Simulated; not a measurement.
# LuKS2, a composed functional: a self-consistent calculation at fixed positions

Program: an electronic-structure code (development build), plane waves with its own PAW datasets. The cell is disordered. It was generated, and needn't be a real material.

## Input

Lengths are in Å, energies in eV and positions fractional. Keys for the starting density, mixing and convergence are left out.

```yaml
crystal:
  lattice:
    - [5.000672, -0.050536, 1.135136]
    - [0.627902, 4.861212, -0.169851]
    - [0.30224, 0.435905, 4.679944]
  atoms:
    - { symbol: Lu, position: [0.340665, 0.446373, 0.043449] }
    - { symbol: K, position: [0.94388, 0.998158, 0.789347] }
    - { symbol: S, position: [0.520428, 0.952214, 0.383058] }
    - { symbol: S, position: [0.755327, 0.495262, 0.354581] }
kpoints:
  mp_grid: { grid: [4, 4, 4], shift: [0.0, 0.0, 0.0] }
magnetization:
  spin_polarized: false
scf:
  occupations: { method: tetrahedron }
  lower_state_search: "off"
hamiltonian:
  pseudopotentials: { kind: paw }
  xc: { exchange: { pbe: 0.57, slater: 0.43 }, correlation: vwn5 }
basis:
  ecutwfc: 420
```

## Result

- Free energy: -18006.7365 eV per cell, -4501.6841 eV per atom (its zero depends on the PAW datasets)
- Valence electrons: 46
- k-points at the start of the run: 36
- Spin: not polarised

Electrons near each atom are the smooth valence density's integral over a sphere (radii in Å: Lu 1.40, K 1.40, S 1.32). The spheres may overlap, only waves up to 11 Å⁻¹ are summed, and the values aren't ionic charges.

| Atom | Electrons |
|---|---|
| Lu 1 | 22.63 |
| K 2 | 7.88 |
| S 3 | 5.21 |
| S 4 | 5.24 |

Long-wave Fourier components of the smooth valence density, as its integral over the cell times exp(-iG·r), in electrons:

| h k l | d, Å | Re | Im |
|---|---|---|---|
| 1 0 0 | 4.899 | -9.12 | -10.2 |
| 0 1 0 | 4.873 | -13.0 | -5.73 |
| 0 0 1 | 4.516 | 15.5 | -5.48 |
| 1 0 1 | 3.902 | -9.18 | -7.00 |
| 1 1 0 | 3.627 | 6.34 | 16.3 |
| 0 1 1 | 3.375 | -16.8 | 4.17 |
| 1 -1 0 | 3.305 | 16.2 | 11.1 |
| 0 1 -1 | 3.253 | -14.1 | -16.5 |
| 1 1 1 | 3.217 | 7.47 | 25.1 |
| 1 0 -1 | 2.940 | -2.58 | -23.6 |
| 1 -1 1 | 2.900 | 15.5 | 13.8 |
| 1 1 -1 | 2.553 | 4.80 | 12.1 |
| 1 -1 -1 | 2.483 | 13.4 | 8.21 |
| 2 0 1 | 2.457 | -4.52 | 18.9 |

This state isn't known to be the ground state.
